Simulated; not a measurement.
# RuSnF6, PBE with spin-orbit coupling: a self-consistent calculation at fixed positions

Program: an electronic-structure code (development build), plane waves with its own PAW datasets. The cell is a known structure type with other elements put in, at an estimated volume. It was generated, and needn't be a real material.

## Input

Lengths are in Å, energies in eV and positions fractional. Keys for the starting density, mixing and convergence are left out.

```yaml
crystal:
  lattice:
    - [2.588265, 4.483004, 0.0]
    - [-2.588265, 4.483004, 0.0]
    - [-2.588265, 1.494331, 4.609513]
  atoms:
    - { symbol: Ru, position: [0.5, 0.0, 0.5], spin: 2, spin_axis: [0.5, 0.86603, 0.0] }
    - { symbol: Sn, position: [0.0, 0.0, 0.0] }
    - { symbol: F, position: [0.421, 0.56, 0.249] }
    - { symbol: F, position: [0.019, 0.172, 0.249] }
    - { symbol: F, position: [0.809, 0.77, 0.249] }
    - { symbol: F, position: [0.579, 0.44, 0.751] }
    - { symbol: F, position: [0.981, 0.828, 0.751] }
    - { symbol: F, position: [0.191, 0.23, 0.751] }
kpoints:
  mp_grid: { grid: [4, 5, 4], shift: [0.5, 0.0, 0.0] }
magnetization:
  noncollinear: true
  spin_orbit: true
scf:
  occupations: { method: fermi_dirac }
hamiltonian:
  pseudopotentials: { kind: paw_fr }
  xc: pbe
basis:
  ecutwfc: 420
```

## Result

- Free energy: -16754.0337 eV per cell, -2094.2542 eV per atom (its zero depends on the PAW datasets)
- Energy extrapolated to zero smearing: -16753.9785 eV per cell
- Valence electrons: 72
- k-points at the start of the run: 40
- Spin: spinor wavefunctions
- Total spin moment of the cell: about (1.9, 3.4, 0.1) μB

Electrons near each atom are the smooth valence density's integral over a sphere (radii in Å: Ru 1.40, Sn 1.40, F 0.96). The spheres may overlap, only waves up to 11 Å⁻¹ are summed, and the values aren't ionic charges. The spin moments are the program's own, under a smooth weight round each atom that overlaps its neighbours', so an atom can show some of a neighbour's spin and they needn't add up to the total.

| Atom | Electrons | Spin moment (x, y, z), μB |
|---|---|---|
| Ru 1 | 14.25 | 1.44, 2.53, 0.11 |
| Sn 2 | 12.93 | 0.01, 0.02, 0.00 |
| F 3 | 6.71 | 0.05, 0.10, 0.00 |
| F 4 | 6.71 | 0.06, 0.10, 0.00 |
| F 5 | 6.71 | 0.05, 0.10, 0.01 |
| F 6 | 6.71 | 0.05, 0.10, 0.00 |
| F 7 | 6.71 | 0.06, 0.10, 0.00 |
| F 8 | 6.71 | 0.05, 0.10, 0.01 |

Long-wave Fourier components of the smooth valence density, as its integral over the cell times exp(-iG·r), in electrons:

| h k l | d, Å | Re | Im |
|---|---|---|---|
| 0 0 1 | 4.609 | -1.67 | 0.00 |
| 0 1 1 | 4.264 | 4.03 | 0.00 |
| 1 0 0 | 4.264 | 4.01 | 0.00 |
| 1 1 0 | 4.264 | 4.02 | 0.00 |
| 0 1 0 | 3.761 | 16.4 | 0.00 |
| 1 0 -1 | 3.761 | 16.4 | 0.00 |
| 1 1 1 | 3.761 | 16.5 | 0.00 |
| 1 1 -1 | 2.738 | 19.7 | 0.00 |
| 0 1 2 | 2.738 | 19.7 | 0.00 |
| 1 0 1 | 2.738 | 19.7 | 0.00 |
| 1 -1 -1 | 2.588 | 2.19 | 0.00 |
| 1 2 1 | 2.588 | 2.19 | 0.00 |
| 2 1 0 | 2.588 | 2.21 | 0.00 |
| 0 1 -1 | 2.354 | -5.44 | 0.00 |

This state isn't known to be the ground state.
